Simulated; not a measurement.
# Rb4Yb4Mn2, r2SCAN: a self-consistent calculation at fixed positions

Program: an electronic-structure code (development build), plane waves with its own PAW datasets. The cell is a known structure type with other elements put in, at an estimated volume. It was generated, and needn't be a real material.

## Input

Lengths are in Å, energies in eV and positions fractional. Keys for the starting density, mixing and convergence are left out.

```yaml
crystal:
  lattice:
    - [0.0, 0.0, 6.698397]
    - [7.471542, 0.0, 0.0]
    - [3.735771, 7.130007, -3.349199]
  atoms:
    - { symbol: Rb, position: [0.14641, 0.18569, 0.29282] }
    - { symbol: Rb, position: [0.85359, 0.81431, 0.70718] }
    - { symbol: Rb, position: [0.35359, 0.47851, 0.70718] }
    - { symbol: Rb, position: [0.64641, 0.52149, 0.29282] }
    - { symbol: Yb, position: [0.89905, 0.28505, 0.7981] }
    - { symbol: Yb, position: [0.10095, 0.71495, 0.2019] }
    - { symbol: Yb, position: [0.60095, 0.08315, 0.2019] }
    - { symbol: Yb, position: [0.39905, 0.91685, 0.7981] }
    - { symbol: Mn, position: [0.25, 0.0, 0.0] }
    - { symbol: Mn, position: [0.75, 0.0, 0.0] }
kpoints:
  mp_grid: { grid: [3, 3, 3], shift: [0.0, 0.0, 0.0] }
magnetization:
  spin_polarized: false
scf:
  occupations: { method: gaussian, width: 0.0147 }
  lower_state_search: standard
hamiltonian:
  pseudopotentials: { kind: paw }
  xc: r2scan
basis:
  ecutwfc: 500
```

## Result

- Free energy: -76131.5827 eV per cell, -7613.1583 eV per atom (its zero depends on the PAW datasets)
- Energy extrapolated to zero smearing: -76131.5807 eV per cell
- Valence electrons: 162
- k-points at the start of the run: 8
- Spin: not polarised

Electrons near each atom are the smooth valence density's integral over a sphere (radii in Å: Rb 1.40, Yb 1.40, Mn 1.40). The spheres may overlap, only waves up to 11 Å⁻¹ are summed, and the values aren't ionic charges.

| Atom | Electrons |
|---|---|
| Rb 1 | 7.51 |
| Rb 2 | 7.51 |
| Rb 3 | 7.51 |
| Rb 4 | 7.51 |
| Yb 5 | 22.18 |
| Yb 6 | 22.18 |
| Yb 7 | 22.18 |
| Yb 8 | 22.18 |
| Mn 9 | 14.54 |
| Mn 10 | 14.54 |

Long-wave Fourier components of the smooth valence density, as its integral over the cell times exp(-iG·r), in electrons:

| h k l | d, Å | Re | Im |
|---|---|---|---|
| 0 0 1 | 7.130 | 46.6 | 0.00 |
| 0 1 0 | 6.618 | 47.5 | 0.00 |
| 0 1 1 | 6.618 | 47.5 | 0.00 |
| 1 1 1 | 4.087 | 47.6 | 0.00 |
| 1 -1 0 | 4.087 | -47.6 | 0.00 |
| 1 1 -1 | 4.087 | -47.6 | 0.00 |
| 1 -1 -2 | 4.087 | 47.6 | 0.00 |
| 0 1 2 | 4.011 | 24.5 | 0.00 |
| 0 1 -1 | 4.011 | 24.5 | 0.00 |
| 0 2 1 | 3.736 | -36.9 | 0.00 |
| 0 0 2 | 3.565 | -53.4 | 0.00 |
| 2 0 -1 | 3.349 | 66.0 | 0.00 |
| 0 2 0 | 3.309 | 10.5 | 0.00 |
| 0 2 2 | 3.309 | 10.5 | 0.00 |

This state isn't known to be the ground state.
